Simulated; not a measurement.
# Cu2Bi4S8K2, PBEsol +U: a self-consistent calculation at fixed positions

Program: an electronic-structure code (development build), plane waves with its own PAW datasets. The cell is strained, with displaced atoms. It was generated, and needn't be a real material.

## Input

Lengths are in Å, energies in eV and positions fractional. Keys for the starting density, mixing and convergence are left out.

```yaml
crystal:
  lattice:
    - [3.998223, -0.002698, 0.041593]
    - [2.003724, -6.941033, -0.19648]
    - [-0.147263, -0.449985, -14.3637]
  atoms:
    - { symbol: Cu, position: [0.164738, 0.695516, 0.518651] }
    - { symbol: Cu, position: [0.832827, 0.302525, 0.020272] }
    - { symbol: Bi, position: [0.389216, 0.225085, 0.823166] }
    - { symbol: Bi, position: [0.629385, 0.773102, 0.321856] }
    - { symbol: S, position: [0.231135, 0.497797, 0.367983] }
    - { symbol: S, position: [0.740549, 0.507701, 0.871617] }
    - { symbol: S, position: [0.24701, 0.463371, 0.632938] }
    - { symbol: S, position: [0.74623, 0.532211, 0.137957] }
    - { symbol: Bi, position: [0.63106, 0.700115, 0.705348] }
    - { symbol: Bi, position: [0.330305, 0.310979, 0.210581] }
    - { symbol: S, position: [0.012122, 0.965, 0.771176] }
    - { symbol: S, position: [0.978507, 0.027563, 0.27579] }
    - { symbol: K, position: [0.113355, 0.771757, 0.991503] }
    - { symbol: K, position: [0.873944, 0.231425, 0.496974] }
    - { symbol: S, position: [0.44869, 0.154321, 0.998817] }
    - { symbol: S, position: [0.550508, 0.872013, 0.500174] }
kpoints:
  mp_grid: { grid: [5, 3, 2], shift: [0.0, 0.0, 0.0] }
magnetization:
  spin_polarized: false
scf:
  occupations: { method: fermi_dirac }
  lower_state_search: "off"
hamiltonian:
  pseudopotentials: { kind: paw }
  xc: pbesol
  hubbard:
    projectors: all-electron-ortho-atomic
    sites: [{ species: Cu, l: d, u_eff: 4.4 }]
basis:
  ecutwfc: 420
```

## Result

- Free energy: -72264.6101 eV per cell, -4516.5381 eV per atom (its zero depends on the PAW datasets)
- Energy extrapolated to zero smearing: -72264.6088 eV per cell
- Valence electrons: 164
- k-points at the start of the run: 16
- Spin: not polarised

Electrons near each atom are the smooth valence density's integral over a sphere (radii in Å: Cu 1.40, Bi 1.40, S 1.32, K 1.40). The spheres may overlap, only waves up to 11 Å⁻¹ are summed, and the values aren't ionic charges.

| Atom | Electrons |
|---|---|
| Cu 1 | 18.69 |
| Cu 2 | 18.75 |
| Bi 3 | 12.66 |
| Bi 4 | 12.67 |
| S 5 | 5.29 |
| S 6 | 5.27 |
| S 7 | 5.28 |
| S 8 | 5.30 |
| Bi 9 | 12.62 |
| Bi 10 | 12.66 |
| S 11 | 5.22 |
| S 12 | 5.27 |
| K 13 | 7.83 |
| K 14 | 7.83 |
| S 15 | 5.45 |
| S 16 | 5.32 |

Eigenvalues of the Hubbard occupation matrices (for one spin):

- Cu 1 3d: 0.97 0.98 0.99 0.99 0.99
- Cu 2 3d: 0.97 0.98 0.99 0.99 0.99

Long-wave Fourier components of the smooth valence density, as its integral over the cell times exp(-iG·r), in electrons:

| h k l | d, Å | Re | Im |
|---|---|---|---|
| 0 0 1 | 14.340 | -0.61 | -0.20 |
| 0 0 2 | 7.170 | 10.6 | 3.08 |
| 0 1 0 | 6.929 | -18.5 | -0.04 |
| 0 1 1 | 6.398 | -6.06 | -40.0 |
| 0 1 -1 | 6.092 | 5.17 | -42.0 |
| 0 1 2 | 5.146 | -5.76 | 11.1 |
| 0 1 -2 | 4.834 | -5.35 | -12.4 |
| 0 0 3 | 4.780 | 0.75 | 1.80 |
| 0 1 3 | 4.055 | -0.70 | 7.38 |
| 1 1 0 | 3.843 | 3.18 | 1.24 |
| 1 0 0 | 3.839 | 0.12 | 0.16 |
| 0 1 -3 | 3.824 | 1.63 | 8.70 |
| 1 0 -1 | 3.743 | -1.77 | 19.2 |
| 1 1 -1 | 3.715 | 0.23 | -14.6 |

This state isn't known to be the ground state.
